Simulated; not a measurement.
# O8Cd4Sn2, r2SCAN: a self-consistent calculation at fixed positions

Program: an electronic-structure code (development build), plane waves with its own PAW datasets. The cell matches entry 1522049 of the Crystallography Open Database, at 1.028 times its volume per atom.

## Input

Lengths are in Å, energies in eV and positions fractional. Keys for the starting density, mixing and convergence are left out.

```yaml
crystal:
  lattice:
    - [5.59661196, 0.0, 0.0]
    - [0.0, 9.9782364, 0.0]
    - [0.0, 0.0, 3.22213884]
  atoms:
    - { symbol: O, position: [0.37, 0.31, 0.0] }
    - { symbol: O, position: [0.63, 0.69, 0.0] }
    - { symbol: O, position: [0.87, 0.19, 0.0] }
    - { symbol: O, position: [0.13, 0.81, 0.0] }
    - { symbol: Cd, position: [0.058, 0.32, 0.5] }
    - { symbol: Cd, position: [0.942, 0.68, 0.5] }
    - { symbol: Cd, position: [0.558, 0.18, 0.5] }
    - { symbol: Cd, position: [0.442, 0.82, 0.5] }
    - { symbol: Sn, position: [0.0, 0.0, 0.0] }
    - { symbol: Sn, position: [0.5, 0.5, 0.0] }
    - { symbol: O, position: [0.21, 0.05, 0.5] }
    - { symbol: O, position: [0.79, 0.95, 0.5] }
    - { symbol: O, position: [0.71, 0.45, 0.5] }
    - { symbol: O, position: [0.29, 0.55, 0.5] }
kpoints:
  mp_grid: { grid: [3, 2, 6], shift: [0.0, 0.0, 0.0] }
magnetization:
  spin_polarized: false
scf:
  occupations: { method: fermi_dirac }
  lower_state_search: "off"
hamiltonian:
  pseudopotentials: { kind: paw }
  xc: r2scan
basis:
  ecutwfc: 500
```

## Result

- Free energy: -49698.9636 eV per cell, -3549.9260 eV per atom (its zero depends on the PAW datasets)
- Energy extrapolated to zero smearing: -49698.9629 eV per cell
- Valence electrons: 156
- k-points at the start of the run: 16
- Spin: not polarised

Electrons near each atom are the smooth valence density's integral over a sphere (radii in Å: O 0.95, Cd 1.40, Sn 1.40). The spheres may overlap, only waves up to 11 Å⁻¹ are summed, and the values aren't ionic charges.

| Atom | Electrons |
|---|---|
| O 1 | 5.71 |
| O 2 | 5.71 |
| O 3 | 5.71 |
| O 4 | 5.71 |
| Cd 5 | 18.61 |
| Cd 6 | 18.61 |
| Cd 7 | 18.61 |
| Cd 8 | 18.61 |
| Sn 9 | 12.82 |
| Sn 10 | 12.82 |
| O 11 | 5.75 |
| O 12 | 5.75 |
| O 13 | 5.75 |
| O 14 | 5.75 |

Long-wave Fourier components of the smooth valence density, as its integral over the cell times exp(-iG·r), in electrons:

| h k l | d, Å | Re | Im |
|---|---|---|---|
| 0 2 0 | 4.989 | -19.6 | 0.00 |
| 1 1 0 | 4.881 | 5.71 | 0.00 |
| 1 -1 0 | 4.881 | 5.71 | 0.00 |
| 1 2 0 | 3.724 | 15.3 | 0.00 |
| 1 -2 0 | 3.724 | -15.3 | 0.00 |
| 0 0 1 | 3.222 | -39.4 | 0.00 |
| 1 3 0 | 2.859 | 54.3 | 0.00 |
| 1 -3 0 | 2.859 | 54.3 | 0.00 |
| 2 0 0 | 2.798 | 37.2 | 0.00 |
| 0 2 1 | 2.707 | 20.6 | 0.00 |
| 0 2 -1 | 2.707 | 20.6 | 0.00 |
| 2 1 0 | 2.694 | -17.0 | 0.00 |
| 2 -1 0 | 2.694 | 17.0 | 0.00 |
| 1 1 1 | 2.689 | 34.9 | 0.00 |

This state isn't known to be the ground state.
